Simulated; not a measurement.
# Rh2Pb4, a composed functional: a self-consistent calculation at fixed positions

Program: an electronic-structure code (development build), plane waves with its own PAW datasets. The cell is strained, with displaced atoms. It was generated, and needn't be a real material.

## Input

Lengths are in Å, energies in eV and positions fractional. Keys for the starting density, mixing and convergence are left out.

```yaml
crystal:
  lattice:
    - [-3.235316, 3.154033, 2.839409]
    - [3.363522, -3.213689, 3.052885]
    - [3.233061, 3.211435, -2.907199]
  atoms:
    - { symbol: Rh, position: [0.198198, 0.237407, 0.981907] }
    - { symbol: Rh, position: [0.765243, 0.75032, 0.050761] }
    - { symbol: Pb, position: [0.681407, 0.223486, 0.857607] }
    - { symbol: Pb, position: [0.190412, 0.369586, 0.542071] }
    - { symbol: Pb, position: [0.323568, 0.809312, 0.171751] }
    - { symbol: Pb, position: [0.892402, 0.691638, 0.505465] }
kpoints:
  mp_grid: { grid: [2, 2, 2], shift: [0, 0, 0] }
magnetization:
  spin_polarized: true
scf:
  occupations: { method: fermi_dirac, width: 0.0114 }
hamiltonian:
  pseudopotentials: { kind: paw }
  xc:
    exchange: pbe
    correlation: pbe
    exx: { coeff: 0.163, omega: 0.317 }
basis:
  ecutwfc: 420
```

## Result

The hybrid ran on the mesh above. Its free energy and density were then corrected to a 4×4×4 mesh, by adding the change that a PBE run showed between the two meshes.

- Free energy: -60442.6566 eV per cell, -10073.7761 eV per atom (its zero depends on the PAW datasets)
- Valence electrons: 90
- k-points at the start of the run: 8
- Spin: collinear, with every site's spin moment under 0.01 μB

Electrons near each atom are the smooth valence density's integral over a sphere (radii in Å: Rh 1.40, Pb 1.40). The spheres may overlap, only waves up to 11 Å⁻¹ are summed, and the values aren't ionic charges.

| Atom | Electrons |
|---|---|
| Rh 1 | 16.43 |
| Rh 2 | 16.52 |
| Pb 3 | 12.21 |
| Pb 4 | 12.18 |
| Pb 5 | 12.17 |
| Pb 6 | 12.23 |

Long-wave Fourier components of the smooth valence density, as its integral over the cell times exp(-iG·r), in electrons:

| h k l | d, Å | Re | Im |
|---|---|---|---|
| 1 -1 0 | 4.579 | 14.5 | -0.21 |
| 0 0 1 | 4.579 | 17.9 | -0.76 |
| 0 1 0 | 4.490 | -4.11 | 1.56 |
| 0 1 -1 | 4.367 | -9.34 | -0.90 |
| 1 0 -1 | 4.298 | -3.42 | 2.25 |
| 1 0 0 | 4.278 | 8.43 | -2.25 |
| 1 -1 -1 | 3.296 | 7.49 | 1.75 |
| 1 -1 1 | 3.182 | 7.31 | 1.09 |
| 1 1 -1 | 2.943 | 7.35 | -10.1 |
| 1 -2 0 | 2.673 | -16.6 | -1.91 |
| 0 1 1 | 2.652 | 24.7 | -5.41 |
| 1 -2 1 | 2.616 | 16.1 | 1.08 |
| 1 0 -2 | 2.591 | 18.1 | 1.18 |
| 1 0 1 | 2.577 | -10.3 | 3.94 |

This state isn't known to be the ground state.
